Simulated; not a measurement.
# SbCu2Lu3O6, a composed functional: a self-consistent calculation at fixed positions

Program: an electronic-structure code (development build), plane waves with its own PAW datasets. The cell is a known structure type with other elements put in, at an estimated volume. It was generated, and needn't be a real material.

## Input

Lengths are in Å, energies in eV and positions fractional. Keys for the starting density, mixing and convergence are left out.

```yaml
crystal:
  lattice:
    - [2.7778891, 4.79897154, 0.0]
    - [2.7778891, -4.79897154, 0.0]
    - [1.88021213, 0.0, -5.46506204]
  atoms:
    - { symbol: Sb, position: [0.0, 0.0, 0.0] }
    - { symbol: Cu, position: [0.6664, 0.3336, 0.0] }
    - { symbol: Cu, position: [0.3336, 0.6664, 0.0] }
    - { symbol: Lu, position: [0.5, 0.5, 0.5] }
    - { symbol: Lu, position: [0.8328, 0.1672, 0.5] }
    - { symbol: Lu, position: [0.1672, 0.8328, 0.5] }
    - { symbol: O, position: [0.6316, 0.943, 0.2094] }
    - { symbol: O, position: [0.057, 0.3684, 0.7906] }
    - { symbol: O, position: [0.3684, 0.057, 0.7906] }
    - { symbol: O, position: [0.943, 0.6316, 0.2094] }
    - { symbol: O, position: [0.7579, 0.7579, 0.8039] }
    - { symbol: O, position: [0.2421, 0.2421, 0.1961] }
kpoints:
  mp_grid: { grid: [4, 4, 4], shift: [0.5, 0.5, 0.5] }
magnetization:
  spin_polarized: false
scf:
  occupations: { method: fermi_dirac }
  lower_state_search: "off"
hamiltonian:
  pseudopotentials: { kind: paw }
  xc:
    exchange: { pbe: { weight: 1.0, kappa: 1.268, mu: 0.1507 } }
    correlation: pbesol
basis:
  ecutwfc: 420
```

## Result

- Free energy: -66992.1116 eV per cell, -5582.6760 eV per atom (its zero depends on the PAW datasets)
- Energy extrapolated to zero smearing: -66992.0443 eV per cell
- Valence electrons: 164
- k-points at the start of the run: 20
- Spin: not polarised

Electrons near each atom are the smooth valence density's integral over a sphere (radii in Å: Sb 1.40, Cu 1.40, Lu 1.40, O 0.95). The spheres may overlap, only waves up to 11 Å⁻¹ are summed, and the values aren't ionic charges.

| Atom | Electrons |
|---|---|
| Sb 1 | 13.89 |
| Cu 2 | 18.54 |
| Cu 3 | 18.54 |
| Lu 4 | 23.07 |
| Lu 5 | 23.10 |
| Lu 6 | 23.10 |
| O 7 | 5.69 |
| O 8 | 5.69 |
| O 9 | 5.69 |
| O 10 | 5.69 |
| O 11 | 5.70 |
| O 12 | 5.70 |

Long-wave Fourier components of the smooth valence density, as its integral over the cell times exp(-iG·r), in electrons:

| h k l | d, Å | Re | Im |
|---|---|---|---|
| 0 0 1 | 5.465 | -9.35 | 0.00 |
| 1 -1 0 | 4.799 | -2.80 | 0.00 |
| 0 1 0 | 4.608 | -2.22 | 0.00 |
| 1 0 0 | 4.608 | -2.22 | 0.00 |
| 0 1 1 | 4.156 | -3.44 | 0.00 |
| 1 0 1 | 4.156 | -3.44 | 0.00 |
| 1 -1 1 | 3.606 | -3.97 | 0.00 |
| 1 -1 -1 | 3.606 | -3.97 | 0.00 |
| 0 1 -1 | 3.112 | -6.02 | 0.00 |
| 1 0 -1 | 3.112 | -6.02 | 0.00 |
| 1 1 1 | 2.741 | -12.5 | 0.00 |
| 0 0 2 | 2.732 | 64.1 | 0.00 |
| 1 -2 0 | 2.732 | -15.8 | 0.00 |
| 2 -1 0 | 2.732 | -15.8 | 0.00 |

This state isn't known to be the ground state.
